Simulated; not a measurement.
# ThNi5, PBE with spin-orbit coupling: a self-consistent calculation at fixed positions

Program: an electronic-structure code (development build), plane waves with its own PAW datasets. The cell matches entry 1523820 of the Crystallography Open Database, at 0.980 times its volume per atom.

## Input

Lengths are in Å, energies in eV and positions fractional. Keys for the starting density, mixing and convergence are left out.

```yaml
crystal:
  lattice:
    - [4.87781103, 0.0, 0.0]
    - [-2.43890552, 4.22430752, 0.0]
    - [0.0, 0.0, 3.9550893]
  atoms:
    - { symbol: Th, position: [0.0, 0.0, 0.0] }
    - { symbol: Ni, position: [0.5, 0.0, 0.5], spin: 2, spin_axis: [0.0, 0.0, 1.0] }
    - { symbol: Ni, position: [0.5, 0.5, 0.5], spin: 2, spin_axis: [0.0, 0.0, 1.0] }
    - { symbol: Ni, position: [0.0, 0.5, 0.5], spin: 2, spin_axis: [0.0, 0.0, 1.0] }
    - { symbol: Ni, position: [0.3333, 0.6667, 0.0], spin: 2, spin_axis: [0.0, 0.0, 1.0] }
    - { symbol: Ni, position: [0.6666, 0.3333, 0.0], spin: 2, spin_axis: [0.0, 0.0, 1.0] }
kpoints:
  mp_grid: { grid: [4, 4, 5], shift: [0.0, 0.0, 0.5] }
magnetization:
  noncollinear: true
  spin_orbit: true
scf:
  occupations: { method: fermi_dirac }
hamiltonian:
  pseudopotentials: { kind: paw_fr }
  xc: pbe
basis:
  ecutwfc: 420
```

## Result

- Free energy: -42509.6904 eV per cell, -7084.9484 eV per atom (its zero depends on the PAW datasets)
- Energy extrapolated to zero smearing: -42509.5797 eV per cell
- Valence electrons: 102
- k-points at the start of the run: 30
- Spin: spinor wavefunctions, with every site's spin moment under 0.01 μB

Electrons near each atom are the smooth valence density's integral over a sphere (radii in Å: Th 1.40, Ni 1.38). The spheres may overlap, only waves up to 11 Å⁻¹ are summed, and the values aren't ionic charges.

| Atom | Electrons |
|---|---|
| Th 1 | 8.67 |
| Ni 2 | 18.03 |
| Ni 3 | 18.03 |
| Ni 4 | 18.03 |
| Ni 5 | 18.09 |
| Ni 6 | 18.09 |

Long-wave Fourier components of the smooth valence density, as its integral over the cell times exp(-iG·r), in electrons:

| h k l | d, Å | Re | Im |
|---|---|---|---|
| 1 0 0 | 4.224 | -24.5 | 0.00 |
| 1 -1 0 | 4.224 | -24.5 | 0.00 |
| 0 1 0 | 4.224 | -24.4 | 0.00 |
| 0 0 1 | 3.955 | -9.07 | 0.00 |
| 1 0 1 | 2.887 | 3.54 | 0.00 |
| 1 0 -1 | 2.887 | 3.54 | 0.00 |
| 1 -1 1 | 2.887 | 3.54 | 0.00 |
| 1 -1 -1 | 2.887 | 3.54 | 0.00 |
| 0 1 1 | 2.887 | 3.55 | 0.00 |
| 0 1 -1 | 2.887 | 3.55 | 0.00 |
| 2 -1 0 | 2.439 | 14.3 | 0.02 |
| 1 1 0 | 2.439 | 14.3 | 0.01 |
| 1 -2 0 | 2.439 | 14.3 | 0.01 |
| 2 0 0 | 2.112 | 23.1 | -0.01 |

This state isn't known to be the ground state.
